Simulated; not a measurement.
# La2BMgO6, a composed functional: a self-consistent calculation at fixed positions

Program: an electronic-structure code (development build), plane waves with its own PAW datasets. The cell is a known structure type with other elements put in, at an estimated volume. It was generated, and needn't be a real material.

## Input

Lengths are in Å, energies in eV and positions fractional. Keys for the starting density, mixing and convergence are left out.

```yaml
crystal:
  lattice:
    - [2.695932, 1.556496, 4.345936]
    - [-2.695932, 1.556496, 4.345936]
    - [0.0, -3.112991, 4.345936]
  atoms:
    - { symbol: La, position: [0.752, 0.752, 0.752] }
    - { symbol: B, position: [0.503, 0.503, 0.503] }
    - { symbol: Mg, position: [0.0, 0.0, 0.0] }
    - { symbol: O, position: [0.69, 0.255, 0.789] }
    - { symbol: O, position: [0.789, 0.69, 0.255] }
    - { symbol: O, position: [0.255, 0.789, 0.69] }
    - { symbol: O, position: [0.208, 0.324, 0.735] }
    - { symbol: O, position: [0.735, 0.208, 0.324] }
    - { symbol: O, position: [0.324, 0.735, 0.208] }
    - { symbol: La, position: [0.248, 0.248, 0.248] }
kpoints:
  mp_grid: { grid: [4, 4, 4], shift: [0.5, 0.5, 0.5] }
magnetization:
  spin_polarized: false
scf:
  occupations: { method: fermi_dirac, width: 0.0278 }
  lower_state_search: "off"
hamiltonian:
  pseudopotentials: { kind: paw }
  xc: { exchange: { slater: 0.23, rpw86: 0.77 }, correlation: lda }
total_charge: 2
basis:
  ecutwfc: 420
```

## Result

- Free energy: -18183.8492 eV per cell, -1818.3849 eV per atom (its zero depends on the PAW datasets)
- Energy extrapolated to zero smearing: -18183.8413 eV per cell
- Valence electrons: 69
- k-points at the start of the run: 12
- Spin: not polarised

Electrons near each atom are the smooth valence density's integral over a sphere (radii in Å: La 1.40, B 1.15, Mg 1.40, O 0.95). The spheres may overlap, only waves up to 11 Å⁻¹ are summed, and the values aren't ionic charges.

| Atom | Electrons |
|---|---|
| La 1 | 8.11 |
| B 2 | 2.63 |
| Mg 3 | 9.98 |
| O 4 | 5.59 |
| O 5 | 5.59 |
| O 6 | 5.59 |
| O 7 | 5.58 |
| O 8 | 5.58 |
| O 9 | 5.58 |
| La 10 | 8.07 |

Long-wave Fourier components of the smooth valence density, as its integral over the cell times exp(-iG·r), in electrons:

| h k l | d, Å | Re | Im |
|---|---|---|---|
| 0 0 1 | 4.396 | 4.29 | 0.24 |
| 0 1 0 | 4.396 | 4.29 | 0.24 |
| 1 0 0 | 4.396 | 4.29 | 0.24 |
| 1 1 1 | 4.346 | 2.68 | 0.12 |
| 0 1 1 | 3.796 | 7.20 | 0.56 |
| 1 0 1 | 3.796 | 7.20 | 0.56 |
| 1 1 0 | 3.796 | 7.20 | 0.56 |
| 1 -1 0 | 2.696 | 5.30 | 0.72 |
| 0 1 -1 | 2.696 | 5.30 | 0.72 |
| 1 0 -1 | 2.696 | 5.30 | -0.72 |
| 1 1 2 | 2.673 | 7.07 | 0.46 |
| 1 2 1 | 2.673 | 7.07 | 0.46 |
| 2 1 1 | 2.673 | 7.07 | 0.46 |
| 1 -1 1 | 2.298 | 6.67 | -0.60 |

This state isn't known to be the ground state.
